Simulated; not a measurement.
# I6Cs2Te, PBE: a self-consistent calculation at fixed positions

Program: an electronic-structure code (development build), plane waves with its own PAW datasets. The cell is disordered. It was generated, and needn't be a real material.

## Input

Lengths are in Å, energies in eV and positions fractional. Keys for the starting density, mixing and convergence are left out.

```yaml
crystal:
  lattice:
    - [6.752802, 0.787036, -0.133908]
    - [-1.067307, 8.079174, -0.928403]
    - [-0.153723, 0.013284, 7.470511]
  atoms:
    - { symbol: I, position: [0.39345, 0.744356, 0.852843] }
    - { symbol: I, position: [0.303629, 0.112991, 0.053175] }
    - { symbol: I, position: [0.519441, 0.683601, 0.253456] }
    - { symbol: I, position: [0.283, 0.221186, 0.662055] }
    - { symbol: I, position: [0.614068, 0.235431, 0.376401] }
    - { symbol: I, position: [0.009131, 0.028182, 0.348608] }
    - { symbol: Cs, position: [0.793996, 0.321685, 0.911315] }
    - { symbol: Cs, position: [0.028641, 0.57638, 0.453158] }
    - { symbol: Te, position: [0.667575, 0.924611, 0.598821] }
kpoints:
  mp_grid: { grid: [3, 3, 3], shift: [0.0, 0.5, 0.0] }
magnetization:
  spin_polarized: false
scf:
  occupations: { method: fermi_dirac }
  lower_state_search: "off"
hamiltonian:
  pseudopotentials: { kind: paw }
  xc: pbe
basis:
  ecutwfc: 420
```

## Result

- Free energy: -63401.4438 eV per cell, -7044.6049 eV per atom (its zero depends on the PAW datasets)
- Energy extrapolated to zero smearing: -63401.3016 eV per cell
- Valence electrons: 136
- k-points at the start of the run: 14
- Spin: not polarised

Electrons near each atom are the smooth valence density's integral over a sphere (radii in Å: I 1.40, Cs 1.40, Te 1.40). The spheres may overlap, only waves up to 11 Å⁻¹ are summed, and the values aren't ionic charges.

| Atom | Electrons |
|---|---|
| I 1 | 15.03 |
| I 2 | 15.02 |
| I 3 | 15.02 |
| I 4 | 15.05 |
| I 5 | 15.04 |
| I 6 | 15.04 |
| Cs 7 | 6.68 |
| Cs 8 | 6.69 |
| Te 9 | 13.89 |

Long-wave Fourier components of the smooth valence density, as the integral over the cell of the density times exp(-iG·r), in electrons:

| h k l | d, Å | Re | Im |
|---|---|---|---|
| 0 1 0 | 8.152 | 27.9 | -10.6 |
| 0 0 1 | 7.421 | -17.1 | -8.27 |
| 1 0 0 | 6.793 | -29.7 | -9.93 |
| 0 1 -1 | 5.814 | -5.93 | 7.37 |
| 1 -1 0 | 5.264 | 8.88 | 7.27 |
| 0 1 1 | 5.212 | -8.07 | 4.85 |
| 1 1 0 | 5.175 | -2.15 | -15.7 |
| 1 0 -1 | 5.118 | -20.6 | -15.6 |
| 1 0 1 | 4.910 | 3.33 | -23.9 |
| 1 1 -1 | 4.462 | 7.04 | -6.41 |
| 1 -1 1 | 4.374 | -15.5 | -15.9 |
| 1 -1 -1 | 4.218 | 2.50 | 3.16 |
| 0 2 0 | 4.076 | -24.9 | -24.2 |
| 1 1 1 | 4.057 | 0.06 | -49.6 |

This state isn't known to be the ground state.
